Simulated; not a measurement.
# TlIn, r2SCAN0: a self-consistent calculation at fixed positions

Program: an electronic-structure code (development build), plane waves with its own PAW datasets. The cell is a known structure type with other elements put in, then strained and with its atoms displaced. It was generated, and needn't be a real material.

## Input

Lengths are in Å, energies in eV and positions fractional. Keys for the starting density, mixing and convergence are left out.

```yaml
crystal:
  lattice:
    - [4.286477, 2.443049, 3.881594]
    - [-4.338391, 2.672927, 3.786242]
    - [0.173123, -5.04019, 3.782287]
  atoms:
    - { symbol: Tl, position: [0.24738, 0.259949, 0.274255] }
    - { symbol: In, position: [0.768655, 0.743263, 0.746187] }
kpoints:
  mp_grid: { grid: [3, 2, 3], shift: [0, 0, 0] }
magnetization:
  spin_polarized: false
scf:
  occupations: { method: fermi_dirac }
hamiltonian:
  pseudopotentials: { kind: paw }
  xc: r2scan0
basis:
  ecutwfc: 500
```

## Result

The hybrid ran on the mesh above. Its free energy and density were then corrected to a 3×3×3 mesh, by adding the change that an r2SCAN run showed between the two meshes.

- Free energy: -17063.7972 eV per cell, -8531.8986 eV per atom (its zero depends on the PAW datasets)
- Valence electrons: 26
- k-points at the start of the run: 10
- Spin: not polarised

Electrons near each atom are the smooth valence density's integral over a sphere (radii in Å: Tl 1.40, In 1.40). The spheres may overlap, only waves up to 11 Å⁻¹ are summed, and the values aren't ionic charges.

| Atom | Electrons |
|---|---|
| Tl 1 | 11.09 |
| In 2 | 11.17 |

Long-wave Fourier components of the smooth valence density, as its integral over the cell times exp(-iG·r), in electrons:

| h k l | d, Å | Re | Im |
|---|---|---|---|
| 0 1 0 | 6.335 | -1.15 | 0.19 |
| 0 0 1 | 6.284 | -1.92 | 0.37 |
| 1 0 0 | 6.245 | 1.48 | 0.18 |
| 1 0 1 | 4.615 | -19.4 | 2.22 |
| 1 1 0 | 4.601 | -19.4 | 1.18 |
| 0 1 -1 | 4.468 | 19.0 | 1.02 |
| 0 1 1 | 4.455 | -18.8 | 1.36 |
| 1 -1 0 | 4.307 | 18.5 | -0.78 |
| 1 0 -1 | 4.265 | 18.4 | 0.19 |
| 1 1 1 | 3.816 | 1.23 | -0.60 |
| 1 -1 1 | 3.650 | 0.57 | 0.40 |
| 1 1 -1 | 3.618 | 1.72 | 0.43 |
| 1 -1 -1 | 3.463 | -3.32 | -0.53 |
| 0 2 0 | 3.167 | -15.1 | 0.25 |

This state isn't known to be the ground state.
